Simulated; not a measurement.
# Sc2Si2O7, r2SCAN: a self-consistent calculation at fixed positions

Program: an electronic-structure code (development build), plane waves with its own PAW datasets. The cell is disordered. It was generated, and needn't be a real material.

## Input

Lengths are in Å, energies in eV and positions fractional. Keys for the starting density, mixing and convergence are left out.

```yaml
crystal:
  lattice:
    - [5.527258, -1.121003, 0.766201]
    - [-0.199561, 4.999059, -0.549629]
    - [-0.285451, 0.077155, 5.106218]
  atoms:
    - { symbol: Sc, position: [0.687918, 0.358575, 0.810581] }
    - { symbol: Sc, position: [0.354763, 0.792115, 0.031326] }
    - { symbol: Si, position: [0.423675, 0.401073, 0.370056] }
    - { symbol: Si, position: [0.772816, 0.933491, 0.359655] }
    - { symbol: O, position: [0.141842, 0.451304, 0.667318] }
    - { symbol: O, position: [0.005245, 0.017721, 0.967116] }
    - { symbol: O, position: [0.920454, 0.587667, 0.210094] }
    - { symbol: O, position: [0.991657, 0.717262, 0.550149] }
    - { symbol: O, position: [0.32619, 0.845625, 0.538809] }
    - { symbol: O, position: [0.123525, 0.092331, 0.529029] }
    - { symbol: O, position: [0.051933, 0.2899, 0.243459] }
kpoints:
  mp_grid: { grid: [3, 4, 4], shift: [0.0, 0.0, 0.0] }
magnetization:
  spin_polarized: false
scf:
  occupations: { method: cold, width: 0.0252 }
  lower_state_search: "off"
hamiltonian:
  pseudopotentials: { kind: paw }
  xc: r2scan
basis:
  ecutwfc: 500
```

## Result

- Free energy: -9516.6775 eV per cell, -865.1525 eV per atom (its zero depends on the PAW datasets)
- Energy extrapolated to zero smearing: -9516.6773 eV per cell
- Valence electrons: 72
- k-points at the start of the run: 26
- Spin: not polarised

Electrons near each atom are the smooth valence density's integral over a sphere (radii in Å: Sc 1.40, Si 1.40, O 0.95). The spheres may overlap, only waves up to 11 Å⁻¹ are summed, and the values aren't ionic charges.

| Atom | Electrons |
|---|---|
| Sc 1 | 9.20 |
| Sc 2 | 9.20 |
| Si 3 | 3.10 |
| Si 4 | 3.06 |
| O 5 | 5.45 |
| O 6 | 5.37 |
| O 7 | 5.47 |
| O 8 | 5.42 |
| O 9 | 5.44 |
| O 10 | 5.44 |
| O 11 | 5.42 |

Long-wave Fourier components of the smooth valence density, as its integral over the cell times exp(-iG·r), in electrons:

| h k l | d, Å | Re | Im |
|---|---|---|---|
| 1 0 0 | 5.504 | 14.9 | -9.37 |
| 0 0 1 | 5.085 | -3.01 | 1.74 |
| 0 1 0 | 4.861 | -2.23 | 3.27 |
| 1 -1 0 | 4.184 | -7.74 | -3.40 |
| 1 0 1 | 3.845 | -6.64 | 1.77 |
| 0 1 -1 | 3.654 | -3.25 | 1.22 |
| 1 0 -1 | 3.634 | -4.67 | 9.85 |
| 1 -1 1 | 3.416 | 2.26 | 0.58 |
| 0 1 1 | 3.389 | 3.88 | -1.57 |
| 1 1 0 | 3.270 | 6.24 | -10.8 |
| 1 -1 -1 | 3.073 | -7.29 | 4.76 |
| 1 1 -1 | 2.772 | 11.2 | -12.7 |
| 2 0 0 | 2.752 | 4.86 | -1.31 |
| 1 1 1 | 2.729 | 5.11 | 4.76 |

This state isn't known to be the ground state.
